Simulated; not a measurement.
# O, PBE: a self-consistent calculation at fixed positions

Program: an electronic-structure code (development build), plane waves with its own PAW datasets. The system is an isolated atom, molecule or cluster in a periodic box.

## Input

Lengths are in Å, energies in eV and positions fractional. Keys for the starting density, mixing and convergence are left out.

```yaml
crystal:
  lattice:
    - [9.607404, 0.0, 0.0]
    - [0.0, 9.441871, 0.0]
    - [0.0, 0.0, 9.06249]
  atoms:
    - { symbol: O, position: [0.5, 0.5, 0.5], spin: 1.0 }
kpoints:
  mp_grid: { grid: [1, 1, 1], shift: [0.0, 0.0, 0.0] }
magnetization:
  spin_polarized: true
scf:
  occupations: { method: fermi_dirac }
hamiltonian:
  pseudopotentials: { kind: paw }
  xc: pbe
basis:
  ecutwfc: 420
total_charge: -1
```

## Result

- Free energy: -565.6102 eV per cell, -565.6102 eV per atom (its zero depends on the PAW datasets)
- Energy extrapolated to zero smearing: -565.5685 eV per cell
- Valence electrons: 7
- k-points at the start of the run: 1
- Spin: collinear
- Total spin moment of the cell: about 1.1 μB

Electrons near each atom are the smooth valence density's integral over a sphere (radii in Å: O 0.95). The spheres may overlap, only waves up to 11 Å⁻¹ are summed, and the values aren't ionic charges. The spin moments are the program's own, from other spheres that don't overlap.

| Atom | Electrons | Spin moment, μB |
|---|---|---|
| O 1 | 5.25 | 1.11 |

Long-wave Fourier components of the smooth valence density, as its integral over the cell times exp(-iG·r), in electrons:

| h k l | d, Å | Re | Im |
|---|---|---|---|
| 1 0 0 | 9.607 | -6.47 | 0.00 |
| 0 1 0 | 9.442 | -6.46 | 0.00 |
| 0 0 1 | 9.062 | -6.52 | 0.00 |
| 1 1 0 | 6.734 | 6.13 | 0.00 |
| 1 -1 0 | 6.734 | 6.13 | 0.00 |
| 1 0 1 | 6.592 | 6.18 | 0.00 |
| 1 0 -1 | 6.592 | 6.18 | 0.00 |
| 0 1 1 | 6.538 | 6.17 | 0.00 |
| 0 1 -1 | 6.538 | 6.17 | 0.00 |
| 1 1 1 | 5.405 | -5.85 | 0.00 |
| 1 1 -1 | 5.405 | -5.85 | 0.00 |
| 1 -1 1 | 5.405 | -5.85 | 0.00 |
| 1 -1 -1 | 5.405 | -5.85 | 0.00 |
| 2 0 0 | 4.804 | 5.55 | 0.00 |

This state isn't known to be the ground state.
